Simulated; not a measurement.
# Co4Ti2, a composed functional +U: a self-consistent calculation at fixed positions

Program: an electronic-structure code (development build), plane waves with its own PAW datasets. The cell is a slab in vacuum. It was generated, and needn't be a real material.

## Input

Lengths are in Å, energies in eV and positions fractional. Keys for the starting density, mixing and convergence are left out.

```yaml
crystal:
  lattice:
    - [6.82966, 0.0, 0.0]
    - [0.176279, -4.686647, 0.0]
    - [0.0, 0.0, 13.610264]
  atoms:
    - { symbol: Co, position: [0.987524, 0.642314, 0.121152] }
    - { symbol: Co, position: [0.981203, 0.101372, 0.139826] }
    - { symbol: Co, position: [0.753023, 0.38842, 0.032279] }
    - { symbol: Co, position: [0.228898, 0.892123, 0.042466] }
    - { symbol: Ti, position: [0.373549, 0.352295, 0.127777] }
    - { symbol: Ti, position: [0.643209, 0.830332, 0.137862] }
kpoints:
  mp_grid: { grid: [3, 4, 1], shift: [0.5, 0.0, 0.0] }
magnetization:
  spin_polarized: false
scf:
  occupations: { method: fermi_dirac }
  lower_state_search: "off"
hamiltonian:
  pseudopotentials: { kind: paw }
  xc: { exchange: b88, correlation: lyp }
  hubbard:
    projectors: all-electron-ortho-atomic
    sites:
      - { species: Co, l: d, u_eff: 2.98 }
      - { species: Ti, l: d, u_eff: 6.31 }
basis:
  ecutwfc: 420
```

## Result

- Free energy: -25523.5170 eV per cell, -4253.9195 eV per atom (its zero depends on the PAW datasets)
- Energy extrapolated to zero smearing: -25523.3963 eV per cell
- Valence electrons: 92
- k-points at the start of the run: 7
- Spin: not polarised

Electrons near each atom are the smooth valence density's integral over a sphere (radii in Å: Co 1.39, Ti 1.40). The spheres may overlap, only waves up to 11 Å⁻¹ are summed, and the values aren't ionic charges.

| Atom | Electrons |
|---|---|
| Co 1 | 16.78 |
| Co 2 | 16.66 |
| Co 3 | 16.35 |
| Co 4 | 16.40 |
| Ti 5 | 10.46 |
| Ti 6 | 10.59 |

Eigenvalues of the Hubbard occupation matrices (for one spin):

- Co 1 3d: 0.61 0.66 0.90 0.91 0.96
- Co 2 3d: 0.58 0.66 0.90 0.92 0.97
- Co 3 3d: 0.57 0.70 0.91 0.93 0.95
- Co 4 3d: 0.61 0.68 0.91 0.93 0.94
- Ti 5 3d: 0.02 0.03 0.06 0.13 0.95
- Ti 6 3d: 0.03 0.04 0.09 0.11 0.94

Long-wave Fourier components of the smooth valence density, as its integral over the cell times exp(-iG·r), in electrons:

| h k l | d, Å | Re | Im |
|---|---|---|---|
| 0 0 1 | 13.610 | 70.9 | -49.3 |
| 1 0 0 | 6.825 | 20.4 | 4.02 |
| 0 0 2 | 6.805 | 24.2 | -67.1 |
| 1 0 1 | 6.101 | 16.7 | -10.9 |
| 1 0 -1 | 6.101 | 12.3 | 16.0 |
| 1 0 2 | 4.819 | 2.92 | -18.4 |
| 1 0 -2 | 4.819 | -0.84 | 17.9 |
| 0 1 0 | 4.687 | 1.77 | 3.25 |
| 0 0 3 | 4.537 | -15.1 | -48.8 |
| 0 1 1 | 4.431 | 2.54 | -0.45 |
| 0 1 -1 | 4.431 | -2.57 | 5.39 |
| 1 1 0 | 3.933 | 12.1 | -10.4 |
| 0 1 2 | 3.860 | 0.80 | -2.26 |
| 0 1 -2 | 3.860 | -7.67 | 3.01 |

This state isn't known to be the ground state.
